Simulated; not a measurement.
# SiCH5, a composed functional: a self-consistent calculation at fixed positions

Program: an electronic-structure code (development build), plane waves with its own PAW datasets. The system is an isolated atom, molecule or cluster in a periodic box.

## Input

Lengths are in Å, energies in eV and positions fractional. Keys for the starting density, mixing and convergence are left out.

```yaml
crystal:
  lattice:
    - [10.981321, 0.0, 0.0]
    - [0.0, 9.961396, 0.0]
    - [0.0, 0.0, 9.455646]
  atoms:
    - { symbol: Si, position: [0.450793244, 0.43099201, 0.472418996], spin: 1.0 }
    - { symbol: C, position: [0.577872982, 0.550315026, 0.488633471] }
    - { symbol: H, position: [0.344168238, 0.492852356, 0.401223017] }
    - { symbol: H, position: [0.411766622, 0.36927925, 0.593543346] }
    - { symbol: H, position: [0.560463322, 0.597277065, 0.598776983] }
    - { symbol: H, position: [0.655831762, 0.504039158, 0.481241908] }
    - { symbol: H, position: [0.559905552, 0.63072075, 0.408756993] }
kpoints:
  mp_grid: { grid: [1, 1, 1], shift: [0.0, 0.0, 0.0] }
magnetization:
  spin_polarized: true
scf:
  occupations: { method: fermi_dirac, width: 0.0209 }
hamiltonian:
  pseudopotentials: { kind: paw }
  xc: { exchange: r2scan, correlation: pbe }
basis:
  ecutwfc: 500
```

## Result

- Free energy: -969.7794 eV per cell, -138.5399 eV per atom (its zero depends on the PAW datasets)
- Energy extrapolated to zero smearing: -969.7794 eV per cell
- Valence electrons: 13
- k-points at the start of the run: 1
- Spin: collinear
- Total spin moment of the cell: about 1.0 μB

Electrons near each atom are the smooth valence density's integral over a sphere (radii in Å: Si 1.40, C 1.06, H 0.66). The spheres may overlap, only waves up to 11 Å⁻¹ are summed, and the values aren't ionic charges. The spin moments are the program's own, from other spheres that don't overlap.

| Atom | Electrons | Spin moment, μB |
|---|---|---|
| Si 1 | 3.98 | 0.04 |
| C 2 | 4.59 | 0.00 |
| H 3 | 0.73 | 0.00 |
| H 4 | 0.80 | 0.01 |
| H 5 | 0.79 | 0.01 |
| H 6 | 1.03 | 0.00 |
| H 7 | 0.84 | 0.00 |

Long-wave Fourier components of the smooth valence density, as its integral over the cell times exp(-iG·r), in electrons:

| h k l | d, Å | Re | Im |
|---|---|---|---|
| 1 0 0 | 10.981 | -10.5 | 0.84 |
| 0 1 0 | 9.961 | -10.9 | 0.16 |
| 0 0 1 | 9.456 | -11.4 | -1.02 |
| 1 1 0 | 7.378 | 6.88 | -1.03 |
| 1 -1 0 | 7.378 | 10.6 | -0.69 |
| 1 0 1 | 7.165 | 9.06 | -0.33 |
| 1 0 -1 | 7.165 | 9.39 | -1.69 |
| 0 1 1 | 6.858 | 9.79 | 0.71 |
| 0 1 -1 | 6.858 | 9.31 | -1.20 |
| 1 1 1 | 5.817 | -6.05 | 0.55 |
| 1 1 -1 | 5.817 | -6.14 | 1.93 |
| 1 -1 1 | 5.817 | -8.83 | 0.22 |
| 1 -1 -1 | 5.817 | -9.72 | 1.33 |
| 2 0 0 | 5.491 | 5.09 | -1.61 |

This state isn't known to be the ground state.
